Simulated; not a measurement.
# Al2HgSe4, r2SCAN: a self-consistent calculation at fixed positions

Program: an electronic-structure code (development build), plane waves with its own PAW datasets. The cell is strained, with displaced atoms. It was generated, and needn't be a real material.

## Input

Lengths are in Å, energies in eV and positions fractional. Keys for the starting density, mixing and convergence are left out.

```yaml
crystal:
  lattice:
    - [0.025411, 5.572011, 0.026138]
    - [5.546537, 0.025411, -0.020576]
    - [2.805332, 2.774121, -5.245789]
  atoms:
    - { symbol: Al, position: [0.756456, 0.265476, 0.524566] }
    - { symbol: Hg, position: [0.046633, 0.978206, 0.97266] }
    - { symbol: Se, position: [0.400738, 0.397624, 0.751402] }
    - { symbol: Se, position: [0.603777, 0.173093, 0.228251] }
    - { symbol: Se, position: [0.893496, 0.841829, 0.71356] }
    - { symbol: Se, position: [0.085881, 0.591106, 0.298038] }
    - { symbol: Al, position: [0.469169, 0.496197, 0.006642] }
kpoints:
  mp_grid: { grid: [4, 4, 4], shift: [0.0, 0.5, 0.0] }
magnetization:
  spin_polarized: false
scf:
  occupations: { method: cold, width: 0.0285 }
  lower_state_search: "off"
hamiltonian:
  pseudopotentials: { kind: paw }
  xc: r2scan
basis:
  ecutwfc: 500
```

## Result

- Free energy: -36824.3215 eV per cell, -5260.6174 eV per atom (its zero depends on the PAW datasets)
- Energy extrapolated to zero smearing: -36824.3215 eV per cell
- Valence electrons: 90
- k-points at the start of the run: 32
- Spin: not polarised

Electrons near each atom are the smooth valence density's integral over a sphere (radii in Å: Al 1.40, Hg 1.40, Se 1.40). The spheres may overlap, only waves up to 11 Å⁻¹ are summed, and the values aren't ionic charges.

| Atom | Electrons |
|---|---|
| Al 1 | 2.63 |
| Hg 2 | 18.78 |
| Se 3 | 15.45 |
| Se 4 | 15.26 |
| Se 5 | 15.18 |
| Se 6 | 15.51 |
| Al 7 | 2.77 |

Long-wave Fourier components of the smooth valence density, as its integral over the cell times exp(-iG·r), in electrons:

| h k l | d, Å | Re | Im |
|---|---|---|---|
| 0 0 1 | 5.248 | 11.3 | 3.33 |
| 1 0 0 | 4.941 | 14.8 | -1.71 |
| 0 1 1 | 4.919 | 9.07 | 0.88 |
| 1 0 1 | 4.902 | 8.28 | -3.39 |
| 0 1 0 | 4.889 | 6.02 | -0.79 |
| 1 1 1 | 3.949 | 16.0 | 2.25 |
| 1 -1 0 | 3.913 | 14.0 | -16.2 |
| 1 1 0 | 3.158 | 13.2 | 41.3 |
| 1 -1 -1 | 3.155 | 12.9 | -49.7 |
| 1 1 2 | 3.153 | 15.7 | -40.5 |
| 1 -1 1 | 3.119 | 11.8 | 39.3 |
| 1 0 -1 | 2.976 | 3.76 | -4.06 |
| 0 1 2 | 2.969 | 14.6 | -1.12 |
| 1 0 2 | 2.951 | 21.9 | 3.18 |

This state isn't known to be the ground state.
